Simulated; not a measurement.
# KFeZr2F11, PBE: a self-consistent calculation at fixed positions

Program: an electronic-structure code (development build), plane waves with its own PAW datasets. The cell is a known structure type with other elements put in, then strained and with its atoms displaced. It was generated, and needn't be a real material.

## Input

Lengths are in Å, energies in eV and positions fractional. Keys for the starting density, mixing and convergence are left out.

```yaml
crystal:
  lattice:
    - [4.684178, 3.427631, -0.016599]
    - [4.700765, -3.449964, 0.009626]
    - [3.551936, 0.018653, -7.169021]
  atoms:
    - { symbol: K, position: [0.004001, 0.997703, 0.013916] }
    - { symbol: Fe, position: [0.990483, 0.991191, 0.508124] }
    - { symbol: Zr, position: [0.476506, 0.521394, 0.787234] }
    - { symbol: Zr, position: [0.467069, 0.508782, 0.246837] }
    - { symbol: F, position: [0.495071, 0.501654, 0.508101] }
    - { symbol: F, position: [0.320963, 0.669513, 0.996105] }
    - { symbol: F, position: [0.693054, 0.333554, 0.997482] }
    - { symbol: F, position: [0.253238, 0.240027, 0.337588] }
    - { symbol: F, position: [0.757949, 0.746644, 0.645431] }
    - { symbol: F, position: [0.296974, 0.251164, 0.90132] }
    - { symbol: F, position: [0.723736, 0.730666, 0.11659] }
    - { symbol: F, position: [0.216813, 0.814989, 0.689285] }
    - { symbol: F, position: [0.191718, 0.761322, 0.314278] }
    - { symbol: F, position: [0.768246, 0.199309, 0.289711] }
    - { symbol: F, position: [0.800577, 0.201541, 0.706955] }
kpoints:
  mp_grid: { grid: [4, 4, 3], shift: [0.0, 0.5, 0.0] }
magnetization:
  spin_polarized: false
scf:
  occupations: { method: fermi_dirac }
  lower_state_search: "off"
hamiltonian:
  pseudopotentials: { kind: paw }
  xc: pbe
basis:
  ecutwfc: 420
```

## Result

- Free energy: -23292.5981 eV per cell, -1552.8399 eV per atom (its zero depends on the PAW datasets)
- Energy extrapolated to zero smearing: -23292.5437 eV per cell
- Valence electrons: 126
- k-points at the start of the run: 24
- Spin: not polarised

Electrons near each atom are the smooth valence density's integral over a sphere (radii in Å: K 1.40, Fe 1.40, Zr 1.40, F 0.96). The spheres may overlap, only waves up to 11 Å⁻¹ are summed, and the values aren't ionic charges.

| Atom | Electrons |
|---|---|
| K 1 | 8.07 |
| Fe 2 | 15.14 |
| Zr 3 | 10.30 |
| Zr 4 | 10.33 |
| F 5 | 6.72 |
| F 6 | 6.81 |
| F 7 | 6.73 |
| F 8 | 6.70 |
| F 9 | 6.70 |
| F 10 | 6.75 |
| F 11 | 6.72 |
| F 12 | 6.72 |
| F 13 | 6.78 |
| F 14 | 6.69 |
| F 15 | 6.66 |

Long-wave Fourier components of the smooth valence density, as its integral over the cell times exp(-iG·r), in electrons:

| h k l | d, Å | Re | Im |
|---|---|---|---|
| 0 0 1 | 7.166 | -3.36 | -0.55 |
| 0 1 0 | 5.343 | -3.00 | 2.56 |
| 1 0 0 | 5.303 | -4.30 | -1.78 |
| 1 0 1 | 5.002 | -14.6 | -0.04 |
| 0 1 1 | 4.997 | -14.5 | -1.19 |
| 1 1 1 | 4.635 | -5.95 | -0.87 |
| 1 1 0 | 4.203 | 53.2 | 3.91 |
| 0 1 -1 | 3.808 | -8.24 | -4.63 |
| 1 0 -1 | 3.777 | -8.76 | -0.31 |
| 1 1 2 | 3.641 | 0.61 | -0.16 |
| 0 0 2 | 3.583 | 2.49 | -0.39 |
| 1 0 2 | 3.465 | 36.9 | -4.72 |
| 0 1 2 | 3.450 | 34.2 | -3.44 |
| 1 -1 0 | 3.439 | 32.1 | 1.57 |

This state isn't known to be the ground state.
